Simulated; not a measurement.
# Lu8Br8O8, r2SCAN: a self-consistent calculation at fixed positions

Program: an electronic-structure code (development build), plane waves with its own PAW datasets. The cell is strained, with displaced atoms. It was generated, and needn't be a real material.

## Input

Lengths are in Å, energies in eV and positions fractional. Keys for the starting density, mixing and convergence are left out.

```yaml
crystal:
  lattice:
    - [7.859698, -0.110502, 0.042343]
    - [-0.110502, 7.858177, -0.012457]
    - [3.97683, -0.069072, 8.419772]
  atoms:
    - { symbol: Lu, position: [0.188832, 0.380681, 0.370059] }
    - { symbol: Lu, position: [0.193126, 0.8653, 0.361473] }
    - { symbol: Lu, position: [0.701734, 0.386281, 0.369288] }
    - { symbol: Lu, position: [0.690235, 0.87678, 0.37466] }
    - { symbol: Lu, position: [0.313097, 0.116307, 0.623089] }
    - { symbol: Lu, position: [0.290545, 0.624371, 0.638547] }
    - { symbol: Lu, position: [0.806931, 0.124223, 0.625886] }
    - { symbol: Lu, position: [0.802069, 0.624478, 0.631523] }
    - { symbol: Br, position: [0.042645, 0.126204, 0.172082] }
    - { symbol: Br, position: [0.044818, 0.624437, 0.163001] }
    - { symbol: Br, position: [0.537658, 0.130559, 0.164934] }
    - { symbol: Br, position: [0.540645, 0.629787, 0.164408] }
    - { symbol: Br, position: [0.457827, 0.3791, 0.821361] }
    - { symbol: Br, position: [0.457673, 0.8735, 0.834925] }
    - { symbol: Br, position: [0.96616, 0.366495, 0.822667] }
    - { symbol: Br, position: [0.955986, 0.869461, 0.830586] }
    - { symbol: O, position: [0.128854, 0.122514, 0.497837] }
    - { symbol: O, position: [0.121567, 0.63066, 0.50249] }
    - { symbol: O, position: [0.622412, 0.135161, 0.496458] }
    - { symbol: O, position: [0.624422, 0.627138, 0.501871] }
    - { symbol: O, position: [0.37358, 0.371538, 0.501566] }
    - { symbol: O, position: [0.373379, 0.87061, 0.500593] }
    - { symbol: O, position: [0.871766, 0.381259, 0.496759] }
    - { symbol: O, position: [0.873212, 0.871785, 0.507116] }
kpoints:
  mp_grid: { grid: [3, 3, 2], shift: [0.0, 0.5, 0.0] }
magnetization:
  spin_polarized: false
scf:
  occupations: { method: fermi_dirac }
  lower_state_search: "off"
hamiltonian:
  pseudopotentials: { kind: paw }
  xc: r2scan
basis:
  ecutwfc: 500
```

## Result

- Free energy: -144893.9988 eV per cell, -6037.2499 eV per atom (its zero depends on the PAW datasets)
- Energy extrapolated to zero smearing: -144893.9988 eV per cell
- Valence electrons: 304
- k-points at the start of the run: 10
- Spin: not polarised

Electrons near each atom are the smooth valence density's integral over a sphere (radii in Å: Lu 1.40, Br 1.40, O 0.95). The spheres may overlap, only waves up to 11 Å⁻¹ are summed, and the values aren't ionic charges.

| Atom | Electrons |
|---|---|
| Lu 1 | 22.81 |
| Lu 2 | 22.80 |
| Lu 3 | 22.90 |
| Lu 4 | 22.83 |
| Lu 5 | 22.92 |
| Lu 6 | 22.80 |
| Lu 7 | 22.82 |
| Lu 8 | 22.90 |
| Br 9 | 6.10 |
| Br 10 | 6.10 |
| Br 11 | 6.09 |
| Br 12 | 6.10 |
| Br 13 | 6.11 |
| Br 14 | 6.10 |
| Br 15 | 6.11 |
| Br 16 | 6.11 |
| O 17 | 5.75 |
| O 18 | 5.80 |
| O 19 | 5.78 |
| O 20 | 5.78 |
| O 21 | 5.75 |
| O 22 | 5.78 |
| O 23 | 5.81 |
| O 24 | 5.78 |

Long-wave Fourier components of the smooth valence density, as its integral over the cell times exp(-iG·r), in electrons:

| h k l | d, Å | Re | Im |
|---|---|---|---|
| 0 0 1 | 8.398 | -150 | 0.12 |
| 0 1 0 | 7.856 | -2.10 | 3.68 |
| 1 0 1 | 7.147 | -1.55 | -2.78 |
| 1 0 0 | 7.087 | 1.86 | -0.32 |
| 0 1 -1 | 5.746 | 0.77 | -0.41 |
| 0 1 1 | 5.729 | -0.22 | 0.27 |
| 1 -1 1 | 5.359 | 2.27 | 1.82 |
| 1 -1 0 | 5.326 | -5.33 | -1.00 |
| 1 1 1 | 5.217 | -0.39 | -0.34 |
| 1 1 0 | 5.200 | -1.50 | 0.02 |
| 1 0 2 | 4.583 | -2.39 | 4.72 |
| 1 0 -1 | 4.536 | -0.73 | -1.25 |
| 0 0 2 | 4.199 | 13.4 | -1.15 |
| 1 -1 2 | 3.992 | -1.17 | -0.67 |

This state isn't known to be the ground state.
